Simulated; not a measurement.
# C3P2O8, r2SCAN: a self-consistent calculation at fixed positions

Program: an electronic-structure code (development build), plane waves with its own PAW datasets. The cell is a known structure type with other elements put in, at an estimated volume. It was generated, and needn't be a real material.

## Input

Lengths are in Å, energies in eV and positions fractional. Keys for the starting density, mixing and convergence are left out.

```yaml
crystal:
  lattice:
    - [4.558476, 0.0, 0.0]
    - [-2.279238, 3.947758, 0.0]
    - [-2.279238, 1.315919, 5.405955]
  atoms:
    - { symbol: C, position: [0.0, 0.0, 0.0] }
    - { symbol: C, position: [0.2036, 0.7964, 0.6108] }
    - { symbol: C, position: [0.7964, 0.2036, 0.3892] }
    - { symbol: P, position: [0.4052, 0.5948, 0.2156] }
    - { symbol: P, position: [0.5948, 0.4052, 0.7844] }
    - { symbol: O, position: [0.3235, 0.6765, 0.9705] }
    - { symbol: O, position: [0.6765, 0.3235, 0.0295] }
    - { symbol: O, position: [0.2736, 0.7264, 0.2981] }
    - { symbol: O, position: [0.2736, 0.2491, 0.2981] }
    - { symbol: O, position: [0.7509, 0.7264, 0.2981] }
    - { symbol: O, position: [0.7264, 0.2736, 0.7019] }
    - { symbol: O, position: [0.2491, 0.2736, 0.7019] }
    - { symbol: O, position: [0.7264, 0.7509, 0.7019] }
kpoints:
  mp_grid: { grid: [5, 5, 4], shift: [0.5, 0.5, 0.0] }
magnetization:
  spin_polarized: false
scf:
  occupations: { method: fermi_dirac }
  lower_state_search: "off"
hamiltonian:
  pseudopotentials: { kind: paw }
  xc: r2scan
basis:
  ecutwfc: 500
```

## Result

- Free energy: -6781.7104 eV per cell, -521.6700 eV per atom (its zero depends on the PAW datasets)
- Energy extrapolated to zero smearing: -6781.7097 eV per cell
- Valence electrons: 70
- k-points at the start of the run: 33
- Spin: not polarised

Electrons near each atom are the smooth valence density's integral over a sphere (radii in Å: C 1.06, P 1.39, O 0.95). The spheres may overlap, only waves up to 11 Å⁻¹ are summed, and the values aren't ionic charges.

| Atom | Electrons |
|---|---|
| C 1 | 2.79 |
| C 2 | 2.75 |
| C 3 | 2.75 |
| P 4 | 14.94 |
| P 5 | 14.94 |
| O 6 | 6.20 |
| O 7 | 6.20 |
| O 8 | 6.14 |
| O 9 | 6.14 |
| O 10 | 6.14 |
| O 11 | 6.14 |
| O 12 | 6.14 |
| O 13 | 6.14 |

Long-wave Fourier components of the smooth valence density, as its integral over the cell times exp(-iG·r), in electrons:

| h k l | d, Å | Re | Im |
|---|---|---|---|
| 0 0 1 | 5.406 | 0.89 | 0.00 |
| 0 1 0 | 3.836 | -7.59 | 0.00 |
| 1 0 0 | 3.836 | -7.59 | 0.00 |
| 1 -1 -1 | 3.836 | -7.59 | 0.00 |
| 1 0 -1 | 3.550 | 4.16 | 0.00 |
| 1 -1 0 | 3.550 | 4.16 | 0.00 |
| 0 1 1 | 3.550 | 4.16 | 0.00 |
| 1 0 1 | 2.829 | -8.76 | 0.00 |
| 1 -1 -2 | 2.829 | -8.76 | 0.00 |
| 0 1 -1 | 2.829 | -8.76 | 0.00 |
| 0 0 2 | 2.703 | -12.9 | 0.00 |
| 1 0 -2 | 2.506 | -1.78 | 0.00 |
| 1 -1 1 | 2.506 | -1.78 | 0.00 |
| 0 1 2 | 2.506 | -1.78 | 0.00 |

This state isn't known to be the ground state.
